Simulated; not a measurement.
# AuLu, r2SCAN: a self-consistent calculation at fixed positions

Program: an electronic-structure code (development build), plane waves with its own PAW datasets. The cell is a known structure type with other elements put in, then strained and with its atoms displaced. It was generated, and needn't be a real material.

## Input

Lengths are in Å, energies in eV and positions fractional. Keys for the starting density, mixing and convergence are left out.

```yaml
crystal:
  lattice:
    - [3.535351, 0.022689, -0.020405]
    - [0.022689, 3.542464, 0.001669]
    - [-0.020405, 0.001669, 3.488121]
  atoms:
    - { symbol: Au, position: [0.01066, 0.007535, 0.987241] }
    - { symbol: Lu, position: [0.51115, 0.533018, 0.500502] }
kpoints:
  mp_grid: { grid: [5, 5, 5], shift: [0.5, 0.0, 0.0] }
magnetization:
  spin_polarized: false
scf:
  occupations: { method: fermi_dirac }
  lower_state_search: "off"
hamiltonian:
  pseudopotentials: { kind: paw }
  xc: r2scan
basis:
  ecutwfc: 500
```

## Result

- Free energy: -27909.0815 eV per cell, -13954.5408 eV per atom (its zero depends on the PAW datasets)
- Energy extrapolated to zero smearing: -27909.0683 eV per cell
- Valence electrons: 44
- k-points at the start of the run: 63
- Spin: not polarised

Electrons near each atom are the smooth valence density's integral over a sphere (radii in Å: Au 1.40, Lu 1.40). The spheres may overlap, only waves up to 11 Å⁻¹ are summed, and the values aren't ionic charges.

| Atom | Electrons |
|---|---|
| Au 1 | 17.96 |
| Lu 2 | 22.82 |

Long-wave Fourier components of the smooth valence density, as its integral over the cell times exp(-iG·r), in electrons:

| h k l | d, Å | Re | Im |
|---|---|---|---|
| 0 1 0 | 3.542 | -4.94 | 3.24 |
| 1 0 0 | 3.535 | -5.29 | 0.41 |
| 0 0 1 | 3.488 | -5.37 | 1.13 |
| 1 1 0 | 2.518 | 24.4 | -5.30 |
| 1 0 -1 | 2.497 | 24.7 | -2.43 |
| 0 1 1 | 2.487 | 24.4 | -2.85 |
| 1 -1 0 | 2.486 | 24.6 | 1.88 |
| 0 1 -1 | 2.484 | 24.3 | -4.29 |
| 1 0 1 | 2.469 | 24.6 | -0.97 |
| 1 1 -1 | 2.049 | -5.37 | 2.11 |
| 1 1 1 | 2.034 | -5.22 | 3.32 |
| 1 -1 -1 | 2.033 | -5.62 | -2.51 |
| 1 -1 1 | 2.016 | -5.60 | -1.28 |
| 0 2 0 | 1.771 | 15.6 | -4.92 |

This state isn't known to be the ground state.
